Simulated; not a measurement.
# PdHgBr6Cs2, a composed functional: a self-consistent calculation at fixed positions

Program: an electronic-structure code (development build), plane waves with its own PAW datasets. The cell is a known structure type with other elements put in, then strained and with its atoms displaced. It was generated, and needn't be a real material.

## Input

Lengths are in Å, energies in eV and positions fractional. Keys for the starting density, mixing and convergence are left out.

```yaml
crystal:
  lattice:
    - [0.023803, 7.901682, 0.008522]
    - [7.704001, 0.023803, -0.120897]
    - [3.952346, 3.956508, -5.819464]
  atoms:
    - { symbol: Pd, position: [0.007652, 0.997057, 0.994953] }
    - { symbol: Hg, position: [0.503448, 0.509687, 0.988793] }
    - { symbol: Br, position: [0.286441, 0.28676, 0.427605] }
    - { symbol: Br, position: [0.728809, 0.728367, 0.564936] }
    - { symbol: Cs, position: [0.755839, 0.247212, 0.498561] }
    - { symbol: Cs, position: [0.245525, 0.752207, 0.510415] }
    - { symbol: Br, position: [0.214271, 0.207071, 0.011819] }
    - { symbol: Br, position: [0.211992, 0.778232, 8.4e-05] }
    - { symbol: Br, position: [0.774542, 0.769955, 0.004883] }
    - { symbol: Br, position: [0.789874, 0.221763, 0.991031] }
kpoints:
  mp_grid: { grid: [3, 3, 3], shift: [0.5, 0.5, 0.5] }
magnetization:
  spin_polarized: false
scf:
  occupations: { method: fermi_dirac }
  lower_state_search: "off"
hamiltonian:
  pseudopotentials: { kind: paw }
  xc: { exchange: pbe, correlation: none }
basis:
  ecutwfc: 420
```

## Result

- Free energy: -48193.7380 eV per cell, -4819.3738 eV per atom (its zero depends on the PAW datasets)
- Energy extrapolated to zero smearing: -48193.7372 eV per cell
- Valence electrons: 98
- k-points at the start of the run: 14
- Spin: not polarised

Electrons near each atom are the smooth valence density's integral over a sphere (radii in Å: Pd 1.40, Hg 1.40, Br 1.40, Cs 1.40). The spheres may overlap, only waves up to 11 Å⁻¹ are summed, and the values aren't ionic charges.

| Atom | Electrons |
|---|---|
| Pd 1 | 17.39 |
| Hg 2 | 18.54 |
| Br 3 | 6.04 |
| Br 4 | 6.08 |
| Cs 5 | 6.65 |
| Cs 6 | 6.65 |
| Br 7 | 6.12 |
| Br 8 | 6.18 |
| Br 9 | 6.09 |
| Br 10 | 6.11 |

Long-wave Fourier components of the smooth valence density, as its integral over the cell times exp(-iG·r), in electrons:

| h k l | d, Å | Re | Im |
|---|---|---|---|
| 1 0 0 | 6.524 | 1.81 | -0.22 |
| 1 0 1 | 6.510 | 0.10 | -1.00 |
| 0 1 1 | 6.497 | -0.72 | 0.84 |
| 0 1 0 | 6.313 | 0.90 | 1.62 |
| 0 0 1 | 5.761 | 32.4 | 1.56 |
| 1 1 1 | 5.532 | 31.6 | -0.89 |
| 1 -1 0 | 5.498 | 31.8 | -0.64 |
| 1 1 2 | 4.032 | 31.0 | 1.57 |
| 1 -1 -1 | 4.026 | 31.0 | -1.05 |
| 2 0 1 | 3.951 | 30.5 | -1.67 |
| 1 1 0 | 3.950 | 30.4 | -1.81 |
| 1 -1 1 | 3.931 | 30.4 | -0.26 |
| 0 2 1 | 3.851 | 29.8 | -1.54 |
| 0 1 2 | 3.481 | 7.04 | -0.06 |

This state isn't known to be the ground state.
